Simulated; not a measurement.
# Sc3OsC4, PBE0: a self-consistent calculation at fixed positions

Program: an electronic-structure code (development build), plane waves with its own PAW datasets. The cell is strained, with displaced atoms. It was generated, and needn't be a real material.

## Input

Lengths are in Å, energies in eV and positions fractional. Keys for the starting density, mixing and convergence are left out.

```yaml
crystal:
  lattice:
    - [0.036175, 4.421354, -0.022947]
    - [3.270781, 0.026869, -0.016175]
    - [1.683516, 2.255762, -5.925228]
  atoms:
    - { symbol: Sc, position: [0.512555, 0.028438, 0.998941] }
    - { symbol: Sc, position: [0.186042, 0.189816, 0.605704] }
    - { symbol: Sc, position: [0.79175, 0.802794, 0.393177] }
    - { symbol: Os, position: [0.990601, 0.524716, 0.019442] }
    - { symbol: C, position: [0.520809, 0.337527, 0.272866] }
    - { symbol: C, position: [0.189105, 0.377673, 0.255215] }
    - { symbol: C, position: [0.449061, 0.620129, 0.772204] }
    - { symbol: C, position: [0.783337, 0.646931, 0.74341] }
kpoints:
  mp_grid: { grid: [3, 4, 2], shift: [0, 0, 0] }
magnetization:
  spin_polarized: false
scf:
  occupations: { method: fermi_dirac }
hamiltonian:
  pseudopotentials: { kind: paw }
  xc: pbe0
basis:
  ecutwfc: 420
```

## Result

The hybrid ran on the mesh above. Its free energy and density were then corrected to a 4×6×3 mesh, by adding the change that a PBE run showed between the two meshes.

- Free energy: -18798.7505 eV per cell, -2349.8438 eV per atom (its zero depends on the PAW datasets)
- Valence electrons: 65
- k-points at the start of the run: 14
- Spin: not polarised

Electrons near each atom are the smooth valence density's integral over a sphere (radii in Å: Sc 1.40, Os 1.40, C 1.06). The spheres may overlap, only waves up to 11 Å⁻¹ are summed, and the values aren't ionic charges.

| Atom | Electrons |
|---|---|
| Sc 1 | 10.26 |
| Sc 2 | 10.09 |
| Sc 3 | 10.13 |
| Os 4 | 15.49 |
| C 5 | 4.22 |
| C 6 | 4.26 |
| C 7 | 4.31 |
| C 8 | 4.28 |

Long-wave Fourier components of the smooth valence density, as its integral over the cell times exp(-iG·r), in electrons:

| h k l | d, Å | Re | Im |
|---|---|---|---|
| 0 0 1 | 5.905 | 8.00 | -1.66 |
| 1 0 1 | 4.154 | 4.58 | -0.36 |
| 1 0 0 | 4.126 | 4.88 | 1.31 |
| 0 1 1 | 3.160 | -6.10 | 1.88 |
| 0 1 0 | 3.144 | -4.68 | 0.24 |
| 1 0 2 | 2.955 | -4.59 | -3.07 |
| 0 0 2 | 2.953 | 8.81 | -0.77 |
| 1 0 -1 | 2.925 | -4.61 | 1.56 |
| 1 1 1 | 2.650 | 2.58 | 4.50 |
| 1 -1 0 | 2.609 | 1.98 | -1.39 |
| 0 1 2 | 2.528 | -5.09 | 1.13 |
| 0 1 -1 | 2.503 | -5.26 | -0.37 |
| 1 1 2 | 2.431 | -19.6 | 2.99 |
| 1 1 0 | 2.405 | -20.3 | 1.87 |

This state isn't known to be the ground state.
